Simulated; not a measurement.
# Gd2Pb2Au2, PBE: a self-consistent calculation at fixed positions

Program: an electronic-structure code (development build), plane waves with its own PAW datasets. The cell is strained, with displaced atoms. It was generated, and needn't be a real material.

## Input

Lengths are in Å, energies in eV and positions fractional. Keys for the starting density, mixing and convergence are left out.

```yaml
crystal:
  lattice:
    - [-3.487213, 6.942986, 3.477628]
    - [3.466904, -0.005179, 3.467677]
    - [3.470911, 3.467934, -0.009185]
  atoms:
    - { symbol: Gd, position: [0.289079, 0.723069, 0.496288] }
    - { symbol: Gd, position: [0.732015, 0.280317, 0.505413] }
    - { symbol: Pb, position: [0.988506, 0.013565, 0.965283] }
    - { symbol: Pb, position: [0.514666, 0.533068, 0.982949] }
    - { symbol: Au, position: [0.106103, 0.4308, 0.250701] }
    - { symbol: Au, position: [0.598056, 0.893739, 0.230534] }
kpoints:
  mp_grid: { grid: [3, 4, 5], shift: [0.5, 0.0, 0.0] }
magnetization:
  spin_polarized: false
scf:
  occupations: { method: fermi_dirac }
  lower_state_search: "off"
hamiltonian:
  pseudopotentials: { kind: paw }
  xc: pbe
basis:
  ecutwfc: 420
```

## Result

- Free energy: -68764.5643 eV per cell, -11460.7607 eV per atom (its zero depends on the PAW datasets)
- Energy extrapolated to zero smearing: -68763.6812 eV per cell
- Valence electrons: 102
- k-points at the start of the run: 31
- Spin: not polarised

Electrons near each atom are the smooth valence density's integral over a sphere (radii in Å: Gd 1.40, Pb 1.40, Au 1.40). The spheres may overlap, only waves up to 11 Å⁻¹ are summed, and the values aren't ionic charges.

| Atom | Electrons |
|---|---|
| Gd 1 | 15.96 |
| Gd 2 | 15.85 |
| Pb 3 | 12.06 |
| Pb 4 | 12.17 |
| Au 5 | 17.88 |
| Au 6 | 18.09 |

Long-wave Fourier components of the smooth valence density, as its integral over the cell times exp(-iG·r), in electrons:

| h k l | d, Å | Re | Im |
|---|---|---|---|
| 1 0 0 | 8.034 | -6.33 | 1.74 |
| 1 0 1 | 4.188 | 1.33 | 3.81 |
| 0 1 0 | 4.188 | -6.40 | 4.19 |
| 0 1 1 | 4.182 | 9.71 | 5.22 |
| 2 0 0 | 4.017 | 3.27 | -24.7 |
| 0 0 1 | 4.015 | -5.11 | -25.4 |
| 1 -1 0 | 4.009 | -15.6 | 30.6 |
| 1 1 1 | 4.001 | -5.92 | 30.3 |
| 1 1 0 | 3.475 | 14.4 | -2.13 |
| 1 -1 -1 | 3.474 | 14.3 | -9.70 |
| 2 0 1 | 3.471 | 14.1 | -9.56 |
| 1 0 -1 | 3.194 | 3.94 | 0.70 |
| 2 -1 0 | 3.188 | 9.54 | 0.66 |
| 2 1 1 | 3.182 | 7.69 | 0.31 |

This state isn't known to be the ground state.
